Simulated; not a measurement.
# Na4Ag2Sb2, r2SCAN: a self-consistent calculation at fixed positions

Program: an electronic-structure code (development build), plane waves with its own PAW datasets. The cell is a known structure type with other elements put in, at an estimated volume, with no exact symmetry. It was generated, and needn't be a real material.

## Input

Lengths are in Å, energies in eV and positions fractional. Keys for the starting density, mixing and convergence are left out.

```yaml
crystal:
  lattice:
    - [4.67447123, 3.97280533, -0.0228161]
    - [4.63016962, -3.92071718, -0.02248048]
    - [0.02814144, 0.00024553, -5.74130562]
  atoms:
    - { symbol: Na, position: [0.682563, 0.967829, 0.778445] }
    - { symbol: Na, position: [0.291418, 0.069158, 0.288375] }
    - { symbol: Na, position: [0.94858, 0.689364, 0.2549] }
    - { symbol: Na, position: [0.0296, 0.329777, 0.736561] }
    - { symbol: Ag, position: [0.474931, 0.426278, 0.986007] }
    - { symbol: Ag, position: [0.459681, 0.473087, 0.461831] }
    - { symbol: Sb, position: [0.241828, 0.762149, 0.773379] }
    - { symbol: Sb, position: [0.820917, 0.198397, 0.218922] }
kpoints:
  mp_grid: { grid: [3, 3, 3], shift: [0.0, 0.5, 0.5] }
magnetization:
  spin_polarized: false
scf:
  occupations: { method: methfessel_paxton, width: 0.0165 }
  lower_state_search: "off"
hamiltonian:
  pseudopotentials: { kind: paw }
  xc: r2scan
basis:
  ecutwfc: 500
```

## Result

- Free energy: -34163.6068 eV per cell, -4270.4509 eV per atom (its zero depends on the PAW datasets)
- Energy extrapolated to zero smearing: -34163.6068 eV per cell
- Valence electrons: 104
- k-points at the start of the run: 14
- Spin: not polarised

Electrons near each atom are the smooth valence density's integral over a sphere (radii in Å: Na 1.40, Ag 1.40, Sb 1.40). The spheres may overlap, only waves up to 11 Å⁻¹ are summed, and the values aren't ionic charges.

| Atom | Electrons |
|---|---|
| Na 1 | 8.24 |
| Na 2 | 8.27 |
| Na 3 | 8.24 |
| Na 4 | 8.25 |
| Ag 5 | 18.15 |
| Ag 6 | 18.07 |
| Sb 7 | 13.21 |
| Sb 8 | 13.21 |

Long-wave Fourier components of the smooth valence density, as the integral over the cell of the density times exp(-iG·r), in electrons:

| h k l | d, Å | Re | Im |
|---|---|---|---|
| 1 0 0 | 6.053 | -16.8 | -7.55 |
| 0 1 0 | 5.986 | -18.5 | -11.2 |
| 0 0 1 | 5.741 | 3.39 | -2.36 |
| 1 1 0 | 4.652 | 31.8 | 14.3 |
| 1 0 1 | 4.179 | 9.92 | 1.68 |
| 0 1 1 | 4.157 | -10.7 | -3.83 |
| 1 0 -1 | 4.152 | -10.9 | 7.55 |
| 0 1 -1 | 4.130 | 14.5 | -2.90 |
| 1 -1 0 | 3.947 | 7.20 | 2.63 |
| 1 1 1 | 3.632 | 2.85 | 3.42 |
| 1 1 -1 | 3.597 | 3.60 | 6.37 |
| 1 -1 1 | 3.252 | -21.4 | -10.6 |
| 1 -1 -1 | 3.252 | 14.8 | 7.56 |
| 2 0 0 | 3.026 | 10.2 | 16.1 |

This state isn't known to be the ground state.
